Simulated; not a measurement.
# Ti2As2Te2, a composed functional: a self-consistent calculation at fixed positions

Program: an electronic-structure code (development build), plane waves with its own PAW datasets. The cell is strained, with displaced atoms. It was generated, and needn't be a real material.

## Input

Lengths are in Å, energies in eV and positions fractional. Keys for the starting density, mixing and convergence are left out.

```yaml
crystal:
  lattice:
    - [0.112489, 5.279221, 0.023726]
    - [3.496275, 0.07657, 0.030348]
    - [1.750047, 2.648981, -6.350538]
  atoms:
    - { symbol: Ti, position: [0.140136, 0.642942, 0.761641], spin: 1.0 }
    - { symbol: Ti, position: [0.879076, 0.354108, 0.238083], spin: 1.0 }
    - { symbol: As, position: [0.268733, 0.009883, 0.028025] }
    - { symbol: As, position: [0.746081, 0.008143, 0.021664] }
    - { symbol: Te, position: [0.317567, 0.239354, 0.405245] }
    - { symbol: Te, position: [0.752972, 0.704476, 0.55694] }
kpoints:
  mp_grid: { grid: [2, 3, 2], shift: [0, 0, 0] }
magnetization:
  spin_polarized: true
scf:
  occupations: { method: gaussian, width: 0.0875 }
hamiltonian:
  pseudopotentials: { kind: paw }
  xc:
    exchange: hjs_pbesol
    correlation: pbesol
    exx: { coeff: 0.302, omega: 0.288 }
basis:
  ecutwfc: 420
```

## Result

The hybrid ran on the mesh above. Its free energy and density were then corrected to a 4×5×3 mesh, by adding the change that a PBEsol run showed between the two meshes.

- Free energy: -28491.3456 eV per cell, -4748.5576 eV per atom (its zero depends on the PAW datasets)
- Valence electrons: 86
- k-points at the start of the run: 8
- Spin: collinear, with every site's spin moment under 0.01 μB

Electrons near each atom are the smooth valence density's integral over a sphere (radii in Å: Ti 1.40, As 1.40, Te 1.40). The spheres may overlap, only waves up to 11 Å⁻¹ are summed, and the values aren't ionic charges.

| Atom | Electrons |
|---|---|
| Ti 1 | 10.73 |
| Ti 2 | 11.17 |
| As 3 | 14.19 |
| As 4 | 14.25 |
| Te 5 | 14.23 |
| Te 6 | 14.27 |

Long-wave Fourier components of the smooth valence density, as its integral over the cell times exp(-iG·r), in electrons:

| h k l | d, Å | Re | Im |
|---|---|---|---|
| 0 0 1 | 6.377 | 3.67 | -7.15 |
| 1 0 0 | 4.889 | 6.36 | 0.48 |
| 1 0 1 | 4.860 | 5.94 | 0.20 |
| 0 1 0 | 3.384 | 9.60 | -1.76 |
| 0 1 1 | 3.355 | 0.86 | -6.77 |
| 1 0 -1 | 3.324 | 0.45 | -3.68 |
| 1 0 2 | 3.296 | 2.88 | 1.48 |
| 0 0 2 | 3.188 | 16.0 | -3.75 |
| 1 1 1 | 2.972 | 2.54 | 2.49 |
| 1 -1 0 | 2.857 | 1.51 | -5.97 |
| 0 1 -1 | 2.722 | 37.9 | 2.40 |
| 1 1 0 | 2.714 | -15.5 | 0.69 |
| 0 1 2 | 2.677 | 35.1 | -1.47 |
| 1 1 2 | 2.674 | -19.2 | -1.51 |

This state isn't known to be the ground state.
